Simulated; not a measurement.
# S4GeHgCu2, a composed functional +U: a self-consistent calculation at fixed positions

Program: an electronic-structure code (development build), plane waves with its own PAW datasets. The cell is a slab in vacuum. It was generated, and needn't be a real material.

## Input

Lengths are in Å, energies in eV and positions fractional. Keys for the starting density, mixing and convergence are left out.

```yaml
crystal:
  lattice:
    - [10.121077, 0.0, 0.0]
    - [1.514424, -5.267848, 0.0]
    - [0.0, 0.0, 19.67597242]
  atoms:
    - { symbol: S, position: [0.152463, 0.182705, 0.55178468], spin: 0.0 }
    - { symbol: S, position: [0.522454, 0.000677, 0.507888], spin: 0.0 }
    - { symbol: S, position: [0.896339, 0.779107, 0.47458143], spin: 0.0 }
    - { symbol: S, position: [0.300606, 0.579384, 0.43199898], spin: 0.0 }
    - { symbol: Ge, position: [0.327297, 0.330941, 0.52924267], spin: 0.0 }
    - { symbol: Hg, position: [0.084941, 0.957858, 0.45414218], spin: 0.0 }
    - { symbol: Cu, position: [0.710551, 0.119518, 0.49054928], spin: 1.0 }
    - { symbol: Cu, position: [0.947752, 0.518538, 0.56800102], spin: 1.0 }
kpoints:
  mp_grid: { grid: [2, 4, 1], shift: [0.0, 0.5, 0.0] }
magnetization:
  spin_polarized: true
scf:
  occupations: { method: fermi_dirac }
hamiltonian:
  pseudopotentials: { kind: paw }
  xc: { exchange: r2scan, correlation: pbe }
  hubbard:
    projectors: all-electron-ortho-atomic
    sites: [{ species: Cu, l: d, u_eff: 6.75 }]
efield:
  axis: 3
  dipole_correction: true
  amplitude: 0.195
basis:
  ecutwfc: 500
```

## Result

- Free energy: -35008.8793 eV per cell, -4376.1099 eV per atom (its zero depends on the PAW datasets)
- Energy extrapolated to zero smearing: -35008.8664 eV per cell
- Valence electrons: 96
- k-points at the start of the run: 4
- Spin: collinear, with every site's spin moment under 0.01 μB

Electrons near each atom are the smooth valence density's integral over a sphere (radii in Å: S 1.32, Ge 1.40, Hg 1.40, Cu 1.40). The spheres may overlap, only waves up to 11 Å⁻¹ are summed, and the values aren't ionic charges.

| Atom | Electrons |
|---|---|
| S 1 | 5.41 |
| S 2 | 5.24 |
| S 3 | 5.36 |
| S 4 | 5.18 |
| Ge 5 | 12.92 |
| Hg 6 | 18.56 |
| Cu 7 | 18.44 |
| Cu 8 | 18.25 |

Long-wave Fourier components of the smooth valence density, as its integral over the cell times exp(-iG·r), in electrons:

| h k l | d, Å | Re | Im |
|---|---|---|---|
| 0 0 1 | 19.676 | -91.1 | 2.28 |
| 0 0 2 | 9.838 | 77.8 | -3.95 |
| 1 0 0 | 9.727 | 23.2 | -3.31 |
| 1 0 1 | 8.720 | -23.1 | 4.93 |
| 1 0 -1 | 8.720 | -18.7 | -0.08 |
| 1 0 2 | 6.917 | 17.8 | -3.98 |
| 1 0 -2 | 6.917 | 10.9 | 3.90 |
| 0 0 3 | 6.559 | -58.9 | 4.51 |
| 1 0 3 | 5.438 | -8.42 | 0.45 |
| 1 0 -3 | 5.438 | -1.86 | -6.78 |
| 1 1 0 | 5.284 | -4.70 | 21.2 |
| 0 1 0 | 5.268 | 9.39 | -13.0 |
| 1 1 1 | 5.103 | 6.42 | -36.3 |
| 1 1 -1 | 5.103 | 1.27 | -6.12 |

This state isn't known to be the ground state.
